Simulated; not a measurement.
# K2Au2S2, r2SCAN: a self-consistent calculation at fixed positions

Program: an electronic-structure code (development build), plane waves with its own PAW datasets. The cell is a known structure type with other elements put in, at an estimated volume, with no exact symmetry. It was generated, and needn't be a real material.

## Input

Lengths are in Å, energies in eV and positions fractional. Keys for the starting density, mixing and convergence are left out.

```yaml
crystal:
  lattice:
    - [3.06820389, 3.81931518, 0.08273282]
    - [3.0133991, -3.77530378, 0.02423526]
    - [-0.11063304, -0.04858666, -6.4440379]
  atoms:
    - { symbol: K, position: [0.36473, 0.649231, 0.754974] }
    - { symbol: K, position: [0.636747, 0.424559, 0.245136] }
    - { symbol: Au, position: [0.991056, 0.961556, 0.995331] }
    - { symbol: Au, position: [0.024909, 0.013977, 0.502294] }
    - { symbol: S, position: [0.821221, 0.206956, 0.751306] }
    - { symbol: S, position: [0.216349, 0.808904, 0.258062] }
kpoints:
  mp_grid: { grid: [4, 4, 3], shift: [0.0, 0.0, 0.5] }
magnetization:
  spin_polarized: false
scf:
  occupations: { method: fermi_dirac }
  lower_state_search: "off"
hamiltonian:
  pseudopotentials: { kind: paw }
  xc: r2scan
basis:
  ecutwfc: 500
```

## Result

- Free energy: -31228.2279 eV per cell, -5204.7046 eV per atom (its zero depends on the PAW datasets)
- Energy extrapolated to zero smearing: -31228.2279 eV per cell
- Valence electrons: 68
- k-points at the start of the run: 26
- Spin: not polarised

Electrons near each atom are the smooth valence density's integral over a sphere (radii in Å: K 1.40, Au 1.40, S 1.32). The spheres may overlap, only waves up to 11 Å⁻¹ are summed, and the values aren't ionic charges.

| Atom | Electrons |
|---|---|
| K 1 | 7.88 |
| K 2 | 7.86 |
| Au 3 | 18.17 |
| Au 4 | 18.19 |
| S 5 | 5.67 |
| S 6 | 5.73 |

Long-wave Fourier components of the smooth valence density, as the integral over the cell of the density times exp(-iG·r), in electrons:

| h k l | d, Å | Re | Im |
|---|---|---|---|
| 0 0 1 | 6.441 | 0.24 | 0.75 |
| 1 0 0 | 4.778 | 24.8 | -1.85 |
| 0 1 0 | 4.713 | 23.1 | 4.58 |
| 1 0 -1 | 3.906 | -2.31 | 1.81 |
| 0 1 -1 | 3.836 | 0.05 | 2.39 |
| 1 -1 0 | 3.797 | 21.7 | -3.09 |
| 1 0 1 | 3.772 | 2.15 | 4.54 |
| 0 1 1 | 3.772 | -1.49 | 6.46 |
| 1 -1 -1 | 3.292 | 14.0 | 0.31 |
| 1 -1 1 | 3.250 | -14.0 | -3.01 |
| 0 0 2 | 3.220 | 8.07 | 0.74 |
| 1 1 0 | 3.039 | 37.6 | -2.58 |
| 1 1 -1 | 2.786 | 1.37 | 4.97 |
| 1 0 -2 | 2.717 | 25.4 | -1.33 |

This state isn't known to be the ground state.
